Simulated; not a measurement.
# Co4P4Ni, a composed functional: a self-consistent calculation at fixed positions

Program: an electronic-structure code (development build), plane waves with its own PAW datasets. The cell is a crystal's, with a point defect. It was generated, and needn't be a real material.

## Input

Lengths are in Å, energies in eV and positions fractional. Keys for the starting density, mixing and convergence are left out.

```yaml
crystal:
  lattice:
    - [5.670307, 0.058813, 0.008954]
    - [0.053319, 5.049883, -0.036834]
    - [0.005247, -0.023809, 3.327336]
  atoms:
    - { symbol: Co, position: [0.18902, 0.005511, 0.267681] }
    - { symbol: Co, position: [0.803324, 0.017706, 0.665799] }
    - { symbol: Co, position: [0.678602, 0.493611, 0.745371] }
    - { symbol: Co, position: [0.302925, 0.510587, 0.253973] }
    - { symbol: P, position: [0.545368, 0.228725, 0.260614] }
    - { symbol: P, position: [0.401688, 0.795451, 0.824448] }
    - { symbol: P, position: [0.083516, 0.370418, 0.784152] }
    - { symbol: P, position: [0.898439, 0.700547, 0.179271] }
    - { symbol: Ni, position: [0.926946, 0.243324, 0.246529] }
kpoints:
  mp_grid: { grid: [2, 3, 4], shift: [0, 0, 0] }
magnetization:
  spin_polarized: false
scf:
  occupations: { method: fermi_dirac }
hamiltonian:
  pseudopotentials: { kind: paw }
  xc: { exchange: pbesol, correlation: pbesol, exx: { coeff: 0.095 } }
total_charge: 1
basis:
  ecutwfc: 420
```

## Result

The hybrid ran on the mesh above. Its free energy and density were then corrected to a 3×4×5 mesh, by adding the change that a PBEsol run showed between the two meshes.

- Free energy: -29175.6427 eV per cell, -3241.7381 eV per atom (its zero depends on the PAW datasets)
- Valence electrons: 105
- k-points at the start of the run: 14
- Spin: not polarised

Electrons near each atom are the smooth valence density's integral over a sphere (radii in Å: Co 1.39, P 1.39, Ni 1.38). The spheres may overlap, only waves up to 11 Å⁻¹ are summed, and the values aren't ionic charges.

| Atom | Electrons |
|---|---|
| Co 1 | 17.93 |
| Co 2 | 17.67 |
| Co 3 | 17.60 |
| Co 4 | 17.96 |
| P 5 | 5.45 |
| P 6 | 5.01 |
| P 7 | 5.99 |
| P 8 | 5.01 |
| Ni 9 | 20.21 |

Long-wave Fourier components of the smooth valence density, as its integral over the cell times exp(-iG·r), in electrons:

| h k l | d, Å | Re | Im |
|---|---|---|---|
| 1 0 0 | 5.669 | 13.5 | 6.14 |
| 0 1 0 | 5.049 | -1.32 | -17.3 |
| 1 1 0 | 3.810 | 26.7 | -12.3 |
| 1 -1 0 | 3.732 | 9.12 | 14.5 |
| 0 0 1 | 3.327 | -6.39 | -16.1 |
| 1 0 1 | 2.874 | -37.2 | -18.6 |
| 1 0 -1 | 2.865 | 33.8 | 8.97 |
| 2 0 0 | 2.835 | -24.7 | 8.36 |
| 0 1 -1 | 2.797 | 4.42 | 4.11 |
| 0 1 1 | 2.760 | -18.5 | -1.10 |
| 0 2 0 | 2.524 | 30.0 | -4.08 |
| 1 1 -1 | 2.517 | 3.56 | 0.11 |
| 1 -1 1 | 2.499 | 7.14 | -0.74 |
| 1 1 1 | 2.495 | -10.5 | -9.30 |

This state isn't known to be the ground state.
